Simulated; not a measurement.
# Cs2Gd2Mn2Se6, PBE: a self-consistent calculation at fixed positions

Program: an electronic-structure code (development build), plane waves with its own PAW datasets. The cell matches entry 4327364 of the Crystallography Open Database, at 1.046 times its volume per atom.

## Input

Lengths are in Å, energies in eV and positions fractional. Keys for the starting density, mixing and convergence are left out.

```yaml
crystal:
  lattice:
    - [4.299445, 0.0, 0.0]
    - [2.149723, -7.999475, 0.0]
    - [0.0, 0.0, -11.306155]
  atoms:
    - { symbol: Cs, position: [0.73992, 0.52016, 0.75] }
    - { symbol: Cs, position: [0.26008, 0.47984, 0.25] }
    - { symbol: Gd, position: [0.0, 0.0, 0.0] }
    - { symbol: Gd, position: [0.0, 0.0, 0.5] }
    - { symbol: Mn, position: [0.45994, 0.08012, 0.75] }
    - { symbol: Mn, position: [0.54006, 0.91988, 0.25] }
    - { symbol: Se, position: [0.38003, 0.23994, 0.94435] }
    - { symbol: Se, position: [0.61997, 0.76006, 0.44435] }
    - { symbol: Se, position: [0.61997, 0.76006, 0.05565] }
    - { symbol: Se, position: [0.38003, 0.23994, 0.55565] }
    - { symbol: Se, position: [0.0541, 0.8918, 0.75] }
    - { symbol: Se, position: [0.9459, 0.1082, 0.25] }
kpoints:
  mp_grid: { grid: [4, 3, 2], shift: [0.5, 0.5, 0.5] }
magnetization:
  spin_polarized: false
scf:
  occupations: { method: fermi_dirac }
  lower_state_search: "off"
hamiltonian:
  pseudopotentials: { kind: paw }
  xc: pbe
basis:
  ecutwfc: 420
```

## Result

- Free energy: -70615.6859 eV per cell, -5884.6405 eV per atom (its zero depends on the PAW datasets)
- Energy extrapolated to zero smearing: -70614.6720 eV per cell
- Valence electrons: 180
- k-points at the start of the run: 6
- Spin: not polarised

Electrons near each atom are the smooth valence density's integral over a sphere (radii in Å: Cs 1.40, Gd 1.40, Mn 1.40, Se 1.40). The spheres may overlap, only waves up to 11 Å⁻¹ are summed, and the values aren't ionic charges.

| Atom | Electrons |
|---|---|
| Cs 1 | 6.70 |
| Cs 2 | 6.70 |
| Gd 3 | 15.76 |
| Gd 4 | 15.76 |
| Mn 5 | 14.15 |
| Mn 6 | 14.15 |
| Se 7 | 15.00 |
| Se 8 | 15.00 |
| Se 9 | 15.00 |
| Se 10 | 15.00 |
| Se 11 | 15.01 |
| Se 12 | 15.01 |

Long-wave Fourier components of the smooth valence density, as its integral over the cell times exp(-iG·r), in electrons:

| h k l | d, Å | Re | Im |
|---|---|---|---|
| 0 1 0 | 8.000 | 69.8 | 0.00 |
| 0 1 1 | 6.530 | 13.2 | 0.00 |
| 0 1 -1 | 6.530 | -13.2 | 0.00 |
| 0 0 2 | 5.653 | 6.00 | 0.00 |
| 0 1 2 | 4.617 | -2.00 | 0.00 |
| 0 1 -2 | 4.617 | -2.00 | 0.00 |
| 1 0 0 | 4.152 | -11.4 | 0.00 |
| 1 1 0 | 4.152 | -11.4 | 0.00 |
| 0 2 0 | 4.000 | 2.17 | 0.00 |
| 1 0 1 | 3.898 | 17.0 | 0.00 |
| 1 0 -1 | 3.898 | -17.0 | 0.00 |
| 1 1 1 | 3.898 | -17.0 | 0.00 |
| 1 1 -1 | 3.898 | 17.0 | 0.00 |
| 0 2 1 | 3.771 | -0.31 | 0.00 |

This state isn't known to be the ground state.
